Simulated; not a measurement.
# Se2TbRb, r2SCAN with spin-orbit coupling: a self-consistent calculation at fixed positions

Program: an electronic-structure code (development build), plane waves with its own PAW datasets. The cell is strained, with displaced atoms. It was generated, and needn't be a real material.

## Input

Lengths are in Å, energies in eV and positions fractional. Keys for the starting density, mixing and convergence are left out.

```yaml
crystal:
  lattice:
    - [2.132046, 3.67398, -0.011345]
    - [-2.107615, 3.659875, -0.00257]
    - [-0.024525, -2.459616, 7.851522]
  atoms:
    - { symbol: Se, position: [0.204988, 0.245685, 0.682568] }
    - { symbol: Se, position: [0.80006, 0.73479, 0.287035] }
    - { symbol: Tb, position: [0.421124, 0.517878, 0.525692], spin: 6, spin_axis: [0.50192, 0.86491, -0.00267] }
    - { symbol: Rb, position: [0.989377, 0.993, 0.984642] }
kpoints:
  mp_grid: { grid: [5, 5, 3], shift: [0.5, 0.0, 0.5] }
magnetization:
  noncollinear: true
  spin_orbit: true
scf:
  occupations: { method: fermi_dirac }
hamiltonian:
  pseudopotentials: { kind: paw_fr }
  xc: r2scan
basis:
  ecutwfc: 500
```

## Result

- Free energy: -24168.1948 eV per cell, -6042.0487 eV per atom (its zero depends on the PAW datasets)
- Energy extrapolated to zero smearing: -24168.1926 eV per cell
- Valence electrons: 60
- k-points at the start of the run: 75
- Spin: spinor wavefunctions
- Total spin moment of the cell: about (3.0, 5.2, 0.0) μB

Electrons near each atom are the smooth valence density's integral over a sphere (radii in Å: Se 1.40, Tb 1.40, Rb 1.40). The spheres may overlap, only waves up to 11 Å⁻¹ are summed, and the values aren't ionic charges. The spin moments are the program's own, under a smooth weight round each atom that overlaps its neighbours', so an atom can show some of a neighbour's spin and they needn't add up to the total.

| Atom | Electrons | Spin moment (x, y, z), μB |
|---|---|---|
| Se 1 | 15.33 | 0.00, 0.01, 0.00 |
| Se 2 | 15.09 | 0.00, 0.00, 0.00 |
| Tb 3 | 16.75 | 2.87, 4.95, -0.01 |
| Rb 4 | 7.47 | 0.00, 0.00, 0.00 |

Long-wave Fourier components of the smooth valence density, as its integral over the cell times exp(-iG·r), in electrons:

| h k l | d, Å | Re | Im |
|---|---|---|---|
| 0 0 1 | 7.847 | -19.0 | 2.47 |
| 0 0 2 | 3.923 | -1.55 | -7.09 |
| 1 0 0 | 3.634 | 0.94 | -6.03 |
| 1 1 -1 | 3.625 | -4.38 | -6.74 |
| 0 1 0 | 3.617 | -8.63 | 1.61 |
| 1 0 -1 | 3.519 | -8.86 | 10.4 |
| 1 1 0 | 3.497 | -6.43 | 4.32 |
| 0 1 -1 | 3.493 | -4.78 | 1.12 |
| 1 1 -2 | 3.118 | 33.9 | 4.25 |
| 1 0 1 | 3.113 | 33.6 | 6.04 |
| 0 1 1 | 3.110 | 37.0 | 0.79 |
| 1 0 -2 | 2.908 | 3.69 | -10.3 |
| 1 1 1 | 2.888 | 4.80 | -0.02 |
| 0 1 -2 | 2.887 | 6.51 | -4.66 |

This state isn't known to be the ground state. An open f shell has many self-consistent states, and a run often ends in a higher one.
